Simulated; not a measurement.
# Ba4Te2O2, r2SCAN: a self-consistent calculation at fixed positions

Program: an electronic-structure code (development build), plane waves with its own PAW datasets. The cell is disordered. It was generated, and needn't be a real material.

## Input

Lengths are in Å, energies in eV and positions fractional. Keys for the starting density, mixing and convergence are left out.

```yaml
crystal:
  lattice:
    - [6.520482, -1.045804, -0.319468]
    - [0.169726, 6.554551, 0.327047]
    - [1.272307, -0.783962, 6.118346]
  atoms:
    - { symbol: Ba, position: [0.270394, 0.104062, 0.622444] }
    - { symbol: Ba, position: [0.828718, 0.343968, 0.961427] }
    - { symbol: Ba, position: [0.410085, 0.653946, 0.877722] }
    - { symbol: Ba, position: [0.086339, 0.56731, 0.429428] }
    - { symbol: Te, position: [0.76796, 0.041622, 0.526144] }
    - { symbol: Te, position: [0.328371, 0.214937, 0.121135] }
    - { symbol: O, position: [0.647752, 0.43616, 0.500345] }
    - { symbol: O, position: [0.852546, 0.760168, 0.798718] }
kpoints:
  mp_grid: { grid: [3, 3, 3], shift: [0.0, 0.0, 0.0] }
magnetization:
  spin_polarized: false
scf:
  occupations: { method: fermi_dirac }
  lower_state_search: "off"
hamiltonian:
  pseudopotentials: { kind: paw }
  xc: r2scan
basis:
  ecutwfc: 500
```

## Result

- Free energy: -38988.9274 eV per cell, -4873.6159 eV per atom (its zero depends on the PAW datasets)
- Energy extrapolated to zero smearing: -38988.8397 eV per cell
- Valence electrons: 84
- k-points at the start of the run: 14
- Spin: not polarised

Electrons near each atom are the smooth valence density's integral over a sphere (radii in Å: Ba 1.40, Te 1.40, O 0.95). The spheres may overlap, only waves up to 11 Å⁻¹ are summed, and the values aren't ionic charges.

| Atom | Electrons |
|---|---|
| Ba 1 | 7.43 |
| Ba 2 | 7.36 |
| Ba 3 | 7.36 |
| Ba 4 | 7.38 |
| Te 5 | 14.06 |
| Te 6 | 14.30 |
| O 7 | 5.42 |
| O 8 | 5.44 |

Long-wave Fourier components of the smooth valence density, as the integral over the cell of the density times exp(-iG·r), in electrons:

| h k l | d, Å | Re | Im |
|---|---|---|---|
| 0 1 0 | 6.497 | 2.40 | -15.6 |
| 1 0 0 | 6.462 | -2.36 | 2.28 |
| 0 0 1 | 6.197 | -7.28 | 7.15 |
| 1 -1 0 | 4.898 | 5.11 | -3.31 |
| 1 0 1 | 4.892 | -16.8 | -11.8 |
| 0 1 -1 | 4.597 | 3.04 | -5.52 |
| 0 1 1 | 4.379 | -20.1 | 0.07 |
| 1 1 0 | 4.320 | -6.34 | 9.01 |
| 1 -1 1 | 4.185 | 1.64 | -6.19 |
| 1 0 -1 | 4.145 | 4.23 | -15.7 |
| 1 1 1 | 3.680 | -3.90 | -3.99 |
| 1 -1 -1 | 3.572 | 9.91 | -6.95 |
| 1 1 -1 | 3.422 | -10.4 | -15.8 |
| 0 2 0 | 3.249 | -0.99 | -11.9 |

This state isn't known to be the ground state.
